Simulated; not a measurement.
# F4Br4Sn4, a composed functional: a self-consistent calculation at fixed positions

Program: an electronic-structure code (development build), plane waves with its own PAW datasets. The cell is a known structure type with other elements put in, then strained and with its atoms displaced. It was generated, and needn't be a real material.

## Input

Lengths are in Å, energies in eV and positions fractional. Keys for the starting density, mixing and convergence are left out.

```yaml
crystal:
  lattice:
    - [6.150694, 0.032054, -0.096148]
    - [0.02284, 4.611239, 0.000429]
    - [-0.159086, 0.000997, 10.439744]
  atoms:
    - { symbol: F, position: [0.396505, 0.257651, 0.52324] }
    - { symbol: F, position: [0.103133, 0.737688, 0.029244] }
    - { symbol: F, position: [0.90401, 0.258753, 0.976537] }
    - { symbol: F, position: [0.595529, 0.738969, 0.48487] }
    - { symbol: Br, position: [0.404997, 0.276807, 0.873101] }
    - { symbol: Br, position: [0.109214, 0.749221, 0.357781] }
    - { symbol: Br, position: [0.901818, 0.247234, 0.639416] }
    - { symbol: Br, position: [0.617601, 0.743904, 0.149631] }
    - { symbol: Sn, position: [0.198115, 0.251505, 0.094413] }
    - { symbol: Sn, position: [0.318668, 0.762859, 0.58147] }
    - { symbol: Sn, position: [0.73469, 0.259461, 0.423953] }
    - { symbol: Sn, position: [0.79139, 0.735964, 0.9042] }
kpoints:
  mp_grid: { grid: [3, 4, 2], shift: [0.0, 0.5, 0.5] }
magnetization:
  spin_polarized: false
scf:
  occupations: { method: fermi_dirac }
  lower_state_search: "off"
hamiltonian:
  pseudopotentials: { kind: paw }
  xc: { exchange: { slater: 0.27, pbe: 0.73 }, correlation: lda }
basis:
  ecutwfc: 420
```

## Result

- Free energy: -38511.0856 eV per cell, -3209.2571 eV per atom (its zero depends on the PAW datasets)
- Energy extrapolated to zero smearing: -38511.0856 eV per cell
- Valence electrons: 112
- k-points at the start of the run: 12
- Spin: not polarised

Electrons near each atom are the smooth valence density's integral over a sphere (radii in Å: F 0.96, Br 1.40, Sn 1.40). The spheres may overlap, only waves up to 11 Å⁻¹ are summed, and the values aren't ionic charges.

| Atom | Electrons |
|---|---|
| F 1 | 6.69 |
| F 2 | 6.69 |
| F 3 | 6.70 |
| F 4 | 6.74 |
| Br 5 | 6.10 |
| Br 6 | 6.11 |
| Br 7 | 6.18 |
| Br 8 | 6.07 |
| Sn 9 | 12.00 |
| Sn 10 | 12.14 |
| Sn 11 | 12.04 |
| Sn 12 | 11.91 |

Long-wave Fourier components of the smooth valence density, as its integral over the cell times exp(-iG·r), in electrons:

| h k l | d, Å | Re | Im |
|---|---|---|---|
| 0 0 1 | 10.436 | -1.31 | -0.13 |
| 1 0 0 | 6.148 | 0.80 | 1.00 |
| 1 0 -1 | 5.370 | 22.6 | 1.75 |
| 1 0 1 | 5.227 | 18.3 | -3.09 |
| 0 0 2 | 5.218 | 41.3 | -1.30 |
| 0 1 0 | 4.611 | -3.31 | -0.02 |
| 0 1 1 | 4.218 | -5.43 | -0.40 |
| 0 1 -1 | 4.217 | 1.95 | -0.27 |
| 1 0 -2 | 4.040 | 25.9 | -1.69 |
| 1 0 2 | 3.919 | -27.8 | 1.56 |
| 1 1 0 | 3.707 | 0.04 | -5.35 |
| 1 -1 0 | 3.671 | 0.23 | 2.16 |
| 1 1 -1 | 3.514 | -22.6 | 3.58 |
| 1 -1 -1 | 3.483 | 20.4 | -2.14 |

This state isn't known to be the ground state.
